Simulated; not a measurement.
# O8S4Sc7, a composed functional: a self-consistent calculation at fixed positions

Program: an electronic-structure code (development build), plane waves with its own PAW datasets. The cell is a crystal's, with a point defect. It was generated, and needn't be a real material.

## Input

Lengths are in Å, energies in eV and positions fractional. Keys for the starting density, mixing and convergence are left out.

```yaml
crystal:
  lattice:
    - [5.233294, 2.949906, 0.089196]
    - [-1.707885, 2.886605, -0.000436]
    - [0.159407, 0.090245, 12.389123]
  atoms:
    - { symbol: O, position: [0.159631, 0.489547, 0.070314] }
    - { symbol: O, position: [0.671937, 0.996533, 0.070013] }
    - { symbol: O, position: [0.332424, 0.011621, 0.562436] }
    - { symbol: O, position: [0.832457, 0.474271, 0.563794] }
    - { symbol: O, position: [0.164191, 0.478396, 0.427775] }
    - { symbol: O, position: [0.675357, 0.993538, 0.437304] }
    - { symbol: O, position: [0.324602, 0.996974, 0.930087] }
    - { symbol: O, position: [0.83887, 0.526864, 0.933305] }
    - { symbol: S, position: [0.997011, 0.003926, 0.246234] }
    - { symbol: S, position: [0.49934, 0.5002, 0.252644] }
    - { symbol: S, position: [0.009174, 0.010608, 0.756705] }
    - { symbol: S, position: [0.499099, 0.489489, 0.747208] }
    - { symbol: Sc, position: [0.166591, 0.487509, 0.897076] }
    - { symbol: Sc, position: [0.66909, 0.992897, 0.890162] }
    - { symbol: Sc, position: [0.338647, 0.996071, 0.39244] }
    - { symbol: Sc, position: [0.839917, 0.497686, 0.397531] }
    - { symbol: Sc, position: [0.665834, 0.985544, 0.610472] }
    - { symbol: Sc, position: [0.335347, 0.994207, 0.109074] }
    - { symbol: Sc, position: [0.832672, 0.512094, 0.108613] }
kpoints:
  mp_grid: { grid: [3, 5, 2], shift: [0.5, 0.0, 0.5] }
magnetization:
  spin_polarized: false
scf:
  occupations: { method: fermi_dirac }
  lower_state_search: "off"
hamiltonian:
  pseudopotentials: { kind: paw }
  xc: { exchange: rpbe, correlation: vwn5 }
total_charge: -1
basis:
  ecutwfc: 420
```

## Result

- Free energy: -23461.2570 eV per cell, -1234.8030 eV per atom (its zero depends on the PAW datasets)
- Energy extrapolated to zero smearing: -23461.1066 eV per cell
- Valence electrons: 150
- k-points at the start of the run: 15
- Spin: not polarised

Electrons near each atom are the smooth valence density's integral over a sphere (radii in Å: O 0.95, S 1.32, Sc 1.40). The spheres may overlap, only waves up to 11 Å⁻¹ are summed, and the values aren't ionic charges.

| Atom | Electrons |
|---|---|
| O 1 | 5.88 |
| O 2 | 5.88 |
| O 3 | 5.53 |
| O 4 | 5.77 |
| O 5 | 5.77 |
| O 6 | 5.87 |
| O 7 | 5.88 |
| O 8 | 5.88 |
| S 9 | 5.65 |
| S 10 | 5.67 |
| S 11 | 5.37 |
| S 12 | 5.52 |
| Sc 13 | 10.34 |
| Sc 14 | 10.08 |
| Sc 15 | 10.16 |
| Sc 16 | 10.31 |
| Sc 17 | 10.12 |
| Sc 18 | 10.08 |
| Sc 19 | 10.28 |

Long-wave Fourier components of the smooth valence density, as its integral over the cell times exp(-iG·r), in electrons:

| h k l | d, Å | Re | Im |
|---|---|---|---|
| 0 0 1 | 12.385 | 7.90 | -6.79 |
| 0 0 2 | 6.192 | 24.3 | 9.03 |
| 1 0 0 | 6.004 | -3.32 | 7.96 |
| 1 0 1 | 5.467 | -0.58 | -9.42 |
| 1 0 -1 | 5.341 | 9.30 | -3.26 |
| 1 0 2 | 4.376 | 8.16 | 6.60 |
| 1 0 -2 | 4.248 | -6.99 | -2.63 |
| 0 0 3 | 4.128 | -5.83 | -7.30 |
| 1 0 3 | 3.450 | -6.52 | -1.91 |
| 1 0 -3 | 3.356 | 2.56 | 4.31 |
| 0 1 0 | 3.353 | 6.95 | -0.15 |
| 0 1 1 | 3.237 | -4.62 | 6.54 |
| 0 1 -1 | 3.237 | -5.35 | -2.68 |
| 0 0 4 | 3.096 | -34.1 | 4.24 |

This state isn't known to be the ground state.
